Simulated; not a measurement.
# Cl6Ga2, PBE: a self-consistent calculation at fixed positions

Program: an electronic-structure code (development build), plane waves with its own PAW datasets. The cell matches entry 8103997 of the Crystallography Open Database, at 0.984 times its volume per atom.

## Input

Lengths are in Å, energies in eV and positions fractional. Keys for the starting density, mixing and convergence are left out.

```yaml
crystal:
  lattice:
    - [0.0, 6.819099, 0.0]
    - [5.942713, -3.40955, 0.0]
    - [-1.851283, 3.40955, -5.695922]
  atoms:
    - { symbol: Cl, position: [0.7369, 0.0, 0.0] }
    - { symbol: Cl, position: [0.2631, 0.0, 0.0] }
    - { symbol: Cl, position: [0.30765, 0.1744, 0.5591] }
    - { symbol: Cl, position: [0.69235, 0.8256, 0.4409] }
    - { symbol: Cl, position: [0.17873, 0.55276, 0.1953] }
    - { symbol: Cl, position: [0.82127, 0.44724, 0.8047] }
    - { symbol: Ga, position: [0.34131, 0.91264, 0.23002] }
    - { symbol: Ga, position: [0.65869, 0.08736, 0.76998] }
kpoints:
  mp_grid: { grid: [3, 3, 3], shift: [0.0, 0.0, 0.0] }
magnetization:
  spin_polarized: false
scf:
  occupations: { method: fermi_dirac }
  lower_state_search: "off"
hamiltonian:
  pseudopotentials: { kind: paw }
  xc: pbe
basis:
  ecutwfc: 420
```

## Result

- Free energy: -14051.6832 eV per cell, -1756.4604 eV per atom (its zero depends on the PAW datasets)
- Energy extrapolated to zero smearing: -14051.6832 eV per cell
- Valence electrons: 68
- k-points at the start of the run: 10
- Spin: not polarised

Electrons near each atom are the smooth valence density's integral over a sphere (radii in Å: Cl 1.28, Ga 1.40). The spheres may overlap, only waves up to 11 Å⁻¹ are summed, and the values aren't ionic charges.

| Atom | Electrons |
|---|---|
| Cl 1 | 6.26 |
| Cl 2 | 6.26 |
| Cl 3 | 6.26 |
| Cl 4 | 6.26 |
| Cl 5 | 6.27 |
| Cl 6 | 6.27 |
| Ga 7 | 12.54 |
| Ga 8 | 12.54 |

Long-wave Fourier components of the smooth valence density, as its integral over the cell times exp(-iG·r), in electrons:

| h k l | d, Å | Re | Im |
|---|---|---|---|
| 0 0 1 | 5.696 | 7.32 | 0.00 |
| 0 1 0 | 5.652 | 24.9 | 0.00 |
| 1 -1 1 | 5.570 | -12.3 | 0.00 |
| 1 0 0 | 5.570 | -12.3 | 0.00 |
| 1 -1 0 | 4.889 | -20.9 | 0.00 |
| 1 0 1 | 4.889 | -20.9 | 0.00 |
| 0 1 -1 | 4.827 | -13.0 | 0.00 |
| 0 1 1 | 3.506 | 19.3 | 0.00 |
| 1 0 -1 | 3.445 | 22.1 | 0.00 |
| 1 -1 2 | 3.445 | 22.1 | 0.00 |
| 1 -2 1 | 3.425 | -10.2 | 0.00 |
| 1 1 0 | 3.425 | -10.2 | 0.00 |
| 2 -1 1 | 3.409 | 27.4 | 0.00 |
| 1 0 2 | 2.974 | -7.40 | 0.00 |

This state isn't known to be the ground state.
